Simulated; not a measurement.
# PdBi2, PBE: a self-consistent calculation at fixed positions

Program: an electronic-structure code (development build), plane waves with its own PAW datasets. The cell matches entry 9012857 of the Crystallography Open Database, at 0.986 times its volume per atom.

## Input

Lengths are in Å, energies in eV and positions fractional. Keys for the starting density, mixing and convergence are left out.

```yaml
crystal:
  lattice:
    - [0.0, 3.346356, 0.0]
    - [3.346356, 0.0, 0.0]
    - [1.673178, 1.673178, -6.461294]
  atoms:
    - { symbol: Pd, position: [0.0, 0.0, 0.0] }
    - { symbol: Bi, position: [0.363, 0.363, 0.274] }
    - { symbol: Bi, position: [0.637, 0.637, 0.726] }
kpoints:
  mp_grid: { grid: [6, 6, 3], shift: [0.5, 0.5, 0.5] }
magnetization:
  spin_polarized: false
scf:
  occupations: { method: fermi_dirac }
  lower_state_search: "off"
hamiltonian:
  pseudopotentials: { kind: paw }
  xc: pbe
basis:
  ecutwfc: 420
```

## Result

- Free energy: -31766.5647 eV per cell, -10588.8549 eV per atom (its zero depends on the PAW datasets)
- Energy extrapolated to zero smearing: -31766.5530 eV per cell
- Valence electrons: 48
- k-points at the start of the run: 33
- Spin: not polarised

Electrons near each atom are the smooth valence density's integral over a sphere (radii in Å: Pd 1.40, Bi 1.40). The spheres may overlap, only waves up to 11 Å⁻¹ are summed, and the values aren't ionic charges.

| Atom | Electrons |
|---|---|
| Pd 1 | 17.28 |
| Bi 2 | 12.81 |
| Bi 3 | 12.81 |

Long-wave Fourier components of the smooth valence density, as its integral over the cell times exp(-iG·r), in electrons:

| h k l | d, Å | Re | Im |
|---|---|---|---|
| 0 0 1 | 6.461 | 12.4 | 0.00 |
| 0 1 0 | 3.240 | 1.29 | 0.00 |
| 0 1 1 | 3.240 | 1.28 | 0.00 |
| 1 0 0 | 3.240 | 1.29 | 0.00 |
| 1 0 1 | 3.240 | 1.28 | 0.00 |
| 0 0 2 | 3.231 | -3.91 | 0.00 |
| 0 1 2 | 2.643 | 21.9 | 0.00 |
| 0 1 -1 | 2.643 | 21.9 | 0.00 |
| 1 0 2 | 2.643 | 21.9 | 0.00 |
| 1 0 -1 | 2.643 | 21.9 | 0.00 |
| 1 1 1 | 2.366 | 20.8 | 0.00 |
| 1 -1 0 | 2.366 | 20.9 | 0.00 |
| 1 1 0 | 2.222 | 6.92 | 0.00 |
| 1 1 2 | 2.222 | 6.92 | 0.00 |

This state isn't known to be the ground state.
